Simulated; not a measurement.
# HgS2Cl2, PBE: a self-consistent calculation at fixed positions

Program: an electronic-structure code (development build), plane waves with its own PAW datasets. The cell is a known structure type with other elements put in, then strained and with its atoms displaced. It was generated, and needn't be a real material.

## Input

Lengths are in Å, energies in eV and positions fractional. Keys for the starting density, mixing and convergence are left out.

```yaml
crystal:
  lattice:
    - [4.47035, 4.338483, 0.025355]
    - [4.403352, -4.271485, -0.026804]
    - [0.000725, -0.02608, -4.482926]
  atoms:
    - { symbol: Hg, position: [0.977121, 0.970005, 0.008286] }
    - { symbol: S, position: [0.248381, 0.774295, 0.022] }
    - { symbol: S, position: [0.760849, 0.259575, 0.966155] }
    - { symbol: Cl, position: [0.243303, 0.227475, 0.5039] }
    - { symbol: Cl, position: [0.753765, 0.740465, 0.476565] }
kpoints:
  mp_grid: { grid: [3, 3, 4], shift: [0.5, 0.5, 0.5] }
magnetization:
  spin_polarized: false
scf:
  occupations: { method: fermi_dirac }
  lower_state_search: "off"
hamiltonian:
  pseudopotentials: { kind: paw }
  xc: pbe
basis:
  ecutwfc: 420
```

## Result

- Free energy: -17771.9936 eV per cell, -3554.3987 eV per atom (its zero depends on the PAW datasets)
- Energy extrapolated to zero smearing: -17771.8147 eV per cell
- Valence electrons: 46
- k-points at the start of the run: 18
- Spin: not polarised

Electrons near each atom are the smooth valence density's integral over a sphere (radii in Å: Hg 1.40, S 1.32, Cl 1.28). The spheres may overlap, only waves up to 11 Å⁻¹ are summed, and the values aren't ionic charges.

| Atom | Electrons |
|---|---|
| Hg 1 | 18.99 |
| S 2 | 5.32 |
| S 3 | 5.05 |
| Cl 4 | 5.97 |
| Cl 5 | 6.01 |

Long-wave Fourier components of the smooth valence density, as its integral over the cell times exp(-iG·r), in electrons:

| h k l | d, Å | Re | Im |
|---|---|---|---|
| 1 0 0 | 6.226 | 18.1 | 2.50 |
| 0 1 0 | 6.132 | 18.1 | 3.26 |
| 0 0 1 | 4.483 | 13.4 | -1.16 |
| 1 1 0 | 4.436 | 12.6 | 2.92 |
| 1 -1 0 | 4.304 | 17.7 | -2.22 |
| 1 0 -1 | 3.652 | 14.4 | 2.69 |
| 0 1 1 | 3.634 | 15.9 | 1.89 |
| 1 0 1 | 3.624 | 13.7 | 1.30 |
| 0 1 -1 | 3.604 | 11.8 | 3.40 |
| 1 1 1 | 3.154 | 25.1 | 4.31 |
| 1 1 -1 | 3.152 | 24.6 | 4.26 |
| 1 -1 -1 | 3.123 | 0.48 | 0.98 |
| 2 0 0 | 3.113 | -0.23 | 3.77 |
| 1 -1 1 | 3.087 | 0.31 | -1.62 |

This state isn't known to be the ground state.
